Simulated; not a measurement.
# Cu4La4Mg2, PBE: a self-consistent calculation at fixed positions

Program: an electronic-structure code (development build), plane waves with its own PAW datasets. The cell is a crystal's, with a point defect. It was generated, and needn't be a real material.

## Input

Lengths are in Å, energies in eV and positions fractional. Keys for the starting density, mixing and convergence are left out.

```yaml
crystal:
  lattice:
    - [8.069296, 0.006558, 0.057023]
    - [0.006558, 8.009383, 0.073938]
    - [0.02853, 0.036994, 4.064923]
  atoms:
    - { symbol: Cu, position: [0.398814, 0.881956, 0.050338] }
    - { symbol: Cu, position: [0.157707, 0.397743, 0.980337] }
    - { symbol: Cu, position: [0.63779, 0.115145, 0.044479] }
    - { symbol: Cu, position: [0.857991, 0.587643, 0.939119] }
    - { symbol: La, position: [0.149612, 0.667364, 0.512205] }
    - { symbol: La, position: [0.31112, 0.124952, 0.42256] }
    - { symbol: La, position: [0.867584, 0.340959, 0.453598] }
    - { symbol: Mg, position: [0.688848, 0.808518, 0.46753] }
    - { symbol: Mg, position: [0.981898, 0.063484, 0.008147] }
    - { symbol: La, position: [0.463806, 0.496188, 0.021328] }
kpoints:
  mp_grid: { grid: [3, 3, 5], shift: [0.0, 0.0, 0.5] }
magnetization:
  spin_polarized: false
scf:
  occupations: { method: fermi_dirac }
  lower_state_search: "off"
hamiltonian:
  pseudopotentials: { kind: paw }
  xc: pbe
basis:
  ecutwfc: 420
```

## Result

- Free energy: -55348.1163 eV per cell, -5534.8116 eV per atom (its zero depends on the PAW datasets)
- Energy extrapolated to zero smearing: -55347.9684 eV per cell
- Valence electrons: 140
- k-points at the start of the run: 23
- Spin: not polarised

Electrons near each atom are the smooth valence density's integral over a sphere (radii in Å: Cu 1.40, La 1.40, Mg 1.40). The spheres may overlap, only waves up to 11 Å⁻¹ are summed, and the values aren't ionic charges.

| Atom | Electrons |
|---|---|
| Cu 1 | 18.43 |
| Cu 2 | 18.61 |
| Cu 3 | 18.29 |
| Cu 4 | 18.42 |
| La 5 | 8.21 |
| La 6 | 8.28 |
| La 7 | 8.26 |
| Mg 8 | 8.70 |
| Mg 9 | 8.90 |
| La 10 | 8.30 |

Long-wave Fourier components of the smooth valence density, as its integral over the cell times exp(-iG·r), in electrons:

| h k l | d, Å | Re | Im |
|---|---|---|---|
| 1 0 0 | 8.069 | -0.06 | 0.31 |
| 0 1 0 | 8.008 | -3.45 | -2.64 |
| 1 1 0 | 5.688 | -30.7 | -3.77 |
| 1 -1 0 | 5.680 | -26.7 | 9.54 |
| 0 0 1 | 4.064 | 51.5 | -8.48 |
| 2 0 0 | 4.034 | -7.13 | 3.83 |
| 0 2 0 | 4.004 | 15.5 | -4.60 |
| 0 1 1 | 3.651 | -4.98 | -23.6 |
| 1 0 1 | 3.650 | -5.65 | 11.1 |
| 1 0 -1 | 3.609 | -1.39 | -14.0 |
| 2 1 0 | 3.605 | -12.0 | -2.12 |
| 2 -1 0 | 3.601 | 28.2 | -2.86 |
| 0 1 -1 | 3.598 | 2.19 | 5.98 |
| 1 2 0 | 3.589 | 32.5 | -11.0 |

This state isn't known to be the ground state.
